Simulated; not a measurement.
# SrAs4Rh6, PBE: a self-consistent calculation at fixed positions

Program: an electronic-structure code (development build), plane waves with its own PAW datasets. The cell is strained, with displaced atoms. It was generated, and needn't be a real material.

## Input

Lengths are in Å, energies in eV and positions fractional. Keys for the starting density, mixing and convergence are left out.

```yaml
crystal:
  lattice:
    - [7.048223, -0.006258, -0.018563]
    - [-3.529531, 6.026718, 0.009485]
    - [-0.009837, 0.000125, 3.70569]
  atoms:
    - { symbol: Sr, position: [0.014564, 0.023581, 0.028959] }
    - { symbol: As, position: [0.805608, 0.177136, 0.449773] }
    - { symbol: As, position: [0.38931, 0.175687, 0.500216] }
    - { symbol: As, position: [0.837283, 0.653975, 0.496142] }
    - { symbol: Rh, position: [0.567019, 0.464276, 0.955262] }
    - { symbol: Rh, position: [0.944786, 0.46393, 0.997947] }
    - { symbol: Rh, position: [0.536827, 0.058369, 0.024256] }
    - { symbol: As, position: [0.307051, 0.663505, 0.017206] }
    - { symbol: Rh, position: [0.195669, 0.792097, 0.482752] }
    - { symbol: Rh, position: [0.605185, 0.79037, 0.529111] }
    - { symbol: Rh, position: [0.208999, 0.399469, 0.477542] }
kpoints:
  mp_grid: { grid: [3, 3, 5], shift: [0.0, 0.0, 0.5] }
magnetization:
  spin_polarized: false
scf:
  occupations: { method: fermi_dirac }
  lower_state_search: "off"
hamiltonian:
  pseudopotentials: { kind: paw }
  xc: pbe
basis:
  ecutwfc: 420
```

## Result

- Free energy: -61389.2452 eV per cell, -5580.8405 eV per atom (its zero depends on the PAW datasets)
- Energy extrapolated to zero smearing: -61389.1641 eV per cell
- Valence electrons: 172
- k-points at the start of the run: 23
- Spin: not polarised

Electrons near each atom are the smooth valence density's integral over a sphere (radii in Å: Sr 1.40, As 1.40, Rh 1.40). The spheres may overlap, only waves up to 11 Å⁻¹ are summed, and the values aren't ionic charges.

| Atom | Electrons |
|---|---|
| Sr 1 | 8.42 |
| As 2 | 14.79 |
| As 3 | 14.73 |
| As 4 | 14.91 |
| Rh 5 | 16.53 |
| Rh 6 | 16.78 |
| Rh 7 | 16.78 |
| As 8 | 15.19 |
| Rh 9 | 17.03 |
| Rh 10 | 16.71 |
| Rh 11 | 16.68 |

Long-wave Fourier components of the smooth valence density, as its integral over the cell times exp(-iG·r), in electrons:

| h k l | d, Å | Re | Im |
|---|---|---|---|
| 1 -1 0 | 6.088 | -19.7 | 1.74 |
| 1 0 0 | 6.079 | -12.6 | -2.59 |
| 0 1 0 | 6.024 | -14.3 | 5.39 |
| 0 0 1 | 3.706 | -16.7 | -5.20 |
| 2 -1 0 | 3.524 | -4.97 | 7.81 |
| 1 -2 0 | 3.492 | -8.10 | 0.21 |
| 1 1 0 | 3.486 | -9.12 | 4.73 |
| 1 -1 -1 | 3.172 | -17.8 | -9.80 |
| 1 0 -1 | 3.171 | -4.79 | 8.88 |
| 1 -1 1 | 3.159 | -10.5 | 4.65 |
| 1 0 1 | 3.158 | -10.3 | -1.60 |
| 0 1 1 | 3.156 | -15.0 | -10.9 |
| 0 1 -1 | 3.156 | -8.01 | -1.14 |
| 2 -2 0 | 3.044 | -1.59 | -10.8 |

This state isn't known to be the ground state.
